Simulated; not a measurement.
# Ti2F12Cr4Br, PBE: a self-consistent calculation at fixed positions

Program: an electronic-structure code (development build), plane waves with its own PAW datasets. The cell is a crystal's, with a point defect. It was generated, and needn't be a real material.

## Input

Lengths are in Å, energies in eV and positions fractional. Keys for the starting density, mixing and convergence are left out.

```yaml
crystal:
  lattice:
    - [2.420184, 4.629027, 0.178373]
    - [-2.463032, 4.845366, 5.045016]
    - [2.366238, -4.406281, 4.584218]
  atoms:
    - { symbol: Ti, position: [0.004308, 0.011664, 0.974976] }
    - { symbol: Ti, position: [0.992147, 0.515521, 0.500243] }
    - { symbol: F, position: [0.333908, 0.961019, 0.289211] }
    - { symbol: F, position: [0.296026, 0.47027, 0.800164] }
    - { symbol: F, position: [0.983758, 0.79551, 0.471533] }
    - { symbol: F, position: [0.040316, 0.265073, 0.9814] }
    - { symbol: F, position: [0.690353, 0.159702, 0.129846] }
    - { symbol: F, position: [0.708257, 0.594821, 0.621112] }
    - { symbol: F, position: [0.954218, 0.725276, 0.035094] }
    - { symbol: F, position: [0.000972, 0.189789, 0.539656] }
    - { symbol: F, position: [0.717275, 0.498234, 0.184844] }
    - { symbol: F, position: [0.674693, 0.034142, 0.723044] }
    - { symbol: F, position: [0.390805, 0.327784, 0.383088] }
    - { symbol: F, position: [0.392198, 0.865351, 0.887712] }
    - { symbol: Cr, position: [0.29459, 0.419641, 0.071446] }
    - { symbol: Cr, position: [0.343251, 0.890919, 0.580663] }
    - { symbol: Cr, position: [0.644996, 0.12555, 0.385672] }
    - { symbol: Cr, position: [0.711202, 0.598223, 0.928228] }
    - { symbol: Br, position: [0.327902, 0.639964, 0.344271] }
kpoints:
  mp_grid: { grid: [4, 3, 3], shift: [0.5, 0.5, 0.0] }
magnetization:
  spin_polarized: false
scf:
  occupations: { method: fermi_dirac }
  lower_state_search: "off"
hamiltonian:
  pseudopotentials: { kind: paw }
  xc: pbe
total_charge: 1
basis:
  ecutwfc: 420
```

## Result

- Free energy: -30995.6036 eV per cell, -1631.3476 eV per atom (its zero depends on the PAW datasets)
- Energy extrapolated to zero smearing: -30995.1855 eV per cell
- Valence electrons: 170
- k-points at the start of the run: 18
- Spin: not polarised

Electrons near each atom are the smooth valence density's integral over a sphere (radii in Å: Ti 1.40, F 0.96, Cr 1.40, Br 1.40). The spheres may overlap, only waves up to 11 Å⁻¹ are summed, and the values aren't ionic charges.

| Atom | Electrons |
|---|---|
| Ti 1 | 11.22 |
| Ti 2 | 11.29 |
| F 3 | 6.72 |
| F 4 | 6.75 |
| F 5 | 6.75 |
| F 6 | 6.73 |
| F 7 | 6.76 |
| F 8 | 6.85 |
| F 9 | 6.80 |
| F 10 | 6.70 |
| F 11 | 6.75 |
| F 12 | 6.73 |
| F 13 | 7.11 |
| F 14 | 6.76 |
| Cr 15 | 13.88 |
| Cr 16 | 13.52 |
| Cr 17 | 15.40 |
| Cr 18 | 14.09 |
| Br 19 | 6.74 |

Long-wave Fourier components of the smooth valence density, as its integral over the cell times exp(-iG·r), in electrons:

| h k l | d, Å | Re | Im |
|---|---|---|---|
| 0 1 0 | 6.586 | -4.57 | 1.28 |
| 0 0 1 | 6.204 | 0.83 | -5.58 |
| 0 1 1 | 4.799 | -28.1 | -0.08 |
| 1 1 0 | 4.698 | -2.11 | 0.12 |
| 1 1 -1 | 4.613 | -15.0 | 4.66 |
| 1 0 -1 | 4.451 | 7.02 | -1.82 |
| 1 0 0 | 4.287 | -1.05 | 0.83 |
| 0 1 -1 | 4.277 | 3.09 | -4.48 |
| 1 2 0 | 3.486 | 42.9 | -8.27 |
| 1 2 -1 | 3.341 | -0.86 | -6.99 |
| 0 2 0 | 3.293 | 22.1 | -6.26 |
| 1 1 1 | 3.234 | 21.4 | -7.41 |
| 1 0 -2 | 3.186 | 31.8 | 5.42 |
| 1 -1 -1 | 3.161 | 39.4 | 1.41 |

This state isn't known to be the ground state.
